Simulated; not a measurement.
# TbCo3B2, PBE +U: a self-consistent calculation at fixed positions

Program: an electronic-structure code (development build), plane waves with its own PAW datasets. The cell is a known structure type with other elements put in, at an estimated volume. It was generated, and needn't be a real material.

## Input

Lengths are in Å, energies in eV and positions fractional. Keys for the starting density, mixing and convergence are left out.

```yaml
crystal:
  lattice:
    - [2.62149204, 4.54055715, 0.0]
    - [-2.62149204, 4.54055715, 0.0]
    - [0.0, 0.0, 2.98067451]
  atoms:
    - { symbol: Tb, position: [0.0, 0.0, 0.0], spin: 6.0 }
    - { symbol: Co, position: [0.5, 0.5, 0.5], spin: 3.0 }
    - { symbol: Co, position: [0.5, 0.0, 0.5], spin: 3.0 }
    - { symbol: Co, position: [0.0, 0.5, 0.5], spin: 3.0 }
    - { symbol: B, position: [0.33333, 0.33334, 0.0] }
    - { symbol: B, position: [0.66667, 0.66666, 0.0] }
kpoints:
  mp_grid: { grid: [4, 4, 6], shift: [0.0, 0.0, 0.5] }
magnetization:
  spin_polarized: true
scf:
  occupations: { method: fermi_dirac }
hamiltonian:
  pseudopotentials: { kind: paw }
  xc: pbe
  hubbard:
    projectors: all-electron-ortho-atomic
    sites:
      - { species: Co, l: d, u_eff: 6.85 }
      - { species: Tb, l: f, u_eff: 6.89 }
basis:
  ecutwfc: 420
```

## Result

- Free energy: -25624.1347 eV per cell, -4270.6891 eV per atom (its zero depends on the PAW datasets)
- Energy extrapolated to zero smearing: -25624.1034 eV per cell
- Valence electrons: 76
- k-points at the start of the run: 48 (the crystal's symmetry wasn't imposed)
- Spin: collinear
- Total spin moment of the cell: about 4.9 μB

Electrons near each atom are the smooth valence density's integral over a sphere (radii in Å: Tb 1.40, Co 1.39, B 1.15). The spheres may overlap, only waves up to 11 Å⁻¹ are summed, and the values aren't ionic charges. The spin moments are the program's own, from other spheres that don't overlap.

| Atom | Electrons | Spin moment, μB |
|---|---|---|
| Tb 1 | 16.87 | 6.29 |
| Co 2 | 17.06 | 1.76 |
| Co 3 | 17.06 | -1.72 |
| Co 4 | 17.06 | -1.72 |
| B 5 | 2.90 | 0.03 |
| B 6 | 2.90 | 0.03 |

Long-wave Fourier components of the smooth valence density, as its integral over the cell times exp(-iG·r), in electrons:

| h k l | d, Å | Re | Im |
|---|---|---|---|
| 1 0 0 | 4.541 | -2.08 | 0.00 |
| 0 1 0 | 4.541 | -2.08 | 0.00 |
| 1 1 0 | 4.541 | -2.06 | 0.00 |
| 0 0 1 | 2.981 | -23.4 | 0.00 |
| 1 -1 0 | 2.622 | 0.61 | 0.00 |
| 1 2 0 | 2.622 | 0.63 | 0.00 |
| 2 1 0 | 2.622 | 0.63 | 0.00 |
| 0 1 1 | 2.492 | 20.0 | 0.00 |
| 0 1 -1 | 2.492 | 20.0 | 0.00 |
| 1 0 1 | 2.492 | 20.0 | 0.00 |
| 1 0 -1 | 2.492 | 20.0 | 0.00 |
| 1 1 1 | 2.492 | 20.1 | 0.00 |
| 1 1 -1 | 2.492 | 20.1 | 0.00 |
| 2 0 0 | 2.270 | 39.9 | 0.00 |

This state isn't known to be the ground state. An open f shell has many self-consistent states, and a run often ends in a higher one.
